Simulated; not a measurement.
# Gd3Cu2Tb2, r2SCAN: a self-consistent calculation at fixed positions

Program: an electronic-structure code (development build), plane waves with its own PAW datasets. The cell is a known structure type with other elements put in, at an estimated volume. It was generated, and needn't be a real material.

## Input

Lengths are in Å, energies in eV and positions fractional. Keys for the starting density, mixing and convergence are left out.

```yaml
crystal:
  lattice:
    - [0.0, 4.46997268, 0.0]
    - [5.63415419, -2.23498583, 0.0]
    - [1.40836784, 0.0, -7.17190299]
  atoms:
    - { symbol: Gd, position: [0.0, 0.0, 0.0], spin: 6.0 }
    - { symbol: Gd, position: [0.306, 0.612, 0.8662], spin: 6.0 }
    - { symbol: Gd, position: [0.694, 0.388, 0.1338], spin: 6.0 }
    - { symbol: Cu, position: [0.0931, 0.1862, 0.3596], spin: 4.08 }
    - { symbol: Cu, position: [0.9069, 0.8138, 0.6404], spin: 4.08 }
    - { symbol: Tb, position: [0.61976, 0.23952, 0.67775], spin: 5.0 }
    - { symbol: Tb, position: [0.38024, 0.76048, 0.32225], spin: 5.0 }
kpoints:
  mp_grid: { grid: [4, 3, 3], shift: [0.5, 0.5, 0.0] }
magnetization:
  spin_polarized: true
  magnetic_field: 47.19
scf:
  occupations: { method: fermi_dirac }
  lower_state_search: "off"
hamiltonian:
  pseudopotentials: { kind: paw }
  xc: r2scan
basis:
  ecutwfc: 500
```

## Result

- Free energy: -61214.4626 eV per cell, -8744.9232 eV per atom (its zero depends on the PAW datasets)
- Valence electrons: 130
- Spin: collinear
- Total spin moment of the cell: about 37.4 μB

Electrons near each atom are the smooth valence density's integral over a sphere (radii in Å: Gd 1.40, Cu 1.40, Tb 1.40). The spheres may overlap, only waves up to 11 Å⁻¹ are summed, and the values aren't ionic charges. The spin moments are the program's own, from other spheres that don't overlap.

| Atom | Electrons | Spin moment, μB |
|---|---|---|
| Gd 1 | 15.87 | 7.38 |
| Gd 2 | 15.85 | 7.37 |
| Gd 3 | 15.85 | 7.37 |
| Cu 4 | 18.44 | 0.05 |
| Cu 5 | 18.44 | 0.05 |
| Tb 6 | 16.68 | 6.25 |
| Tb 7 | 16.68 | 6.25 |

Long-wave Fourier components of the smooth valence density, as its integral over the cell times exp(-iG·r), in electrons:

| h k l | d, Å | Re | Im |
|---|---|---|---|
| 0 0 1 | 7.172 | -0.45 | 0.00 |
| 0 1 0 | 5.529 | 7.92 | 0.00 |
| 0 1 1 | 4.854 | -20.3 | 0.00 |
| 1 0 0 | 4.144 | 10.9 | 0.00 |
| 1 -1 0 | 4.144 | 10.9 | 0.00 |
| 0 1 -1 | 4.020 | 1.57 | 0.00 |
| 1 0 1 | 3.706 | -14.6 | 0.00 |
| 1 -1 -1 | 3.706 | -14.6 | 0.00 |
| 0 0 2 | 3.586 | -12.7 | 0.00 |
| 1 0 -1 | 3.481 | 10.6 | 0.00 |
| 1 -1 1 | 3.481 | 10.6 | 0.00 |
| 0 1 2 | 3.314 | 3.56 | 0.00 |
| 1 1 0 | 2.844 | 35.6 | 0.00 |
| 1 -2 0 | 2.844 | 35.6 | 0.00 |

This state isn't known to be the ground state. An open f shell has many self-consistent states, and a run often ends in a higher one.
